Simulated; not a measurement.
# Rb2InNaF6, r2SCAN with spin-orbit coupling: a self-consistent calculation at fixed positions

Program: an electronic-structure code (development build), plane waves with its own PAW datasets. The cell is a known structure type with other elements put in, at an estimated volume. It was generated, and needn't be a real material.

## Input

Lengths are in Å, energies in eV and positions fractional. Keys for the starting density, mixing and convergence are left out.

```yaml
crystal:
  lattice:
    - [0.0, 4.454896, 4.454896]
    - [4.454896, 0.0, 4.454896]
    - [4.454896, 4.454896, 0.0]
  atoms:
    - { symbol: Rb, position: [0.25, 0.25, 0.25] }
    - { symbol: Rb, position: [0.75, 0.75, 0.75] }
    - { symbol: In, position: [0.0, 0.0, 0.0] }
    - { symbol: Na, position: [0.5, 0.5, 0.5] }
    - { symbol: F, position: [0.771, 0.229, 0.229] }
    - { symbol: F, position: [0.229, 0.771, 0.229] }
    - { symbol: F, position: [0.229, 0.771, 0.771] }
    - { symbol: F, position: [0.771, 0.229, 0.771] }
    - { symbol: F, position: [0.229, 0.229, 0.771] }
    - { symbol: F, position: [0.771, 0.771, 0.229] }
kpoints:
  mp_grid: { grid: [4, 4, 4], shift: [0.0, 0.0, 0.0] }
magnetization:
  noncollinear: true
  spin_orbit: true
scf:
  occupations: { method: fermi_dirac }
hamiltonian:
  pseudopotentials: { kind: paw_fr }
  xc: r2scan
basis:
  ecutwfc: 500
```

## Result

- Free energy: -18509.3641 eV per cell, -1850.9364 eV per atom (its zero depends on the PAW datasets)
- Energy extrapolated to zero smearing: -18509.3641 eV per cell
- Valence electrons: 82
- k-points at the start of the run: 8
- Spin: spinor wavefunctions, with every site's spin moment under 0.01 μB

Electrons near each atom are the smooth valence density's integral over a sphere (radii in Å: Rb 1.40, In 1.40, Na 1.40, F 0.96). The spheres may overlap, only waves up to 11 Å⁻¹ are summed, and the values aren't ionic charges.

| Atom | Electrons |
|---|---|
| Rb 1 | 7.45 |
| Rb 2 | 7.45 |
| In 3 | 11.88 |
| Na 4 | 8.25 |
| F 5 | 6.75 |
| F 6 | 6.75 |
| F 7 | 6.75 |
| F 8 | 6.75 |
| F 9 | 6.75 |
| F 10 | 6.75 |

Long-wave Fourier components of the smooth valence density, as the integral over the cell of the density times exp(-iG·r), in electrons:

| h k l | d, Å | Re | Im |
|---|---|---|---|
| 0 0 1 | 5.144 | 7.60 | 0.00 |
| 0 1 0 | 5.144 | 7.60 | 0.00 |
| 1 0 0 | 5.144 | 7.60 | 0.00 |
| 1 1 1 | 5.144 | 7.60 | 0.00 |
| 0 1 1 | 4.455 | 18.3 | 0.00 |
| 1 0 1 | 4.455 | 18.3 | 0.00 |
| 1 1 0 | 4.455 | 18.3 | 0.00 |
| 0 1 -1 | 3.150 | 12.8 | 0.00 |
| 1 0 -1 | 3.150 | 12.8 | 0.00 |
| 1 1 2 | 3.150 | 12.8 | 0.00 |
| 1 2 1 | 3.150 | 12.8 | 0.00 |
| 1 -1 0 | 3.150 | 12.8 | 0.00 |
| 2 1 1 | 3.150 | 12.8 | 0.00 |
| 0 1 2 | 2.686 | -0.81 | 0.00 |

This state isn't known to be the ground state.
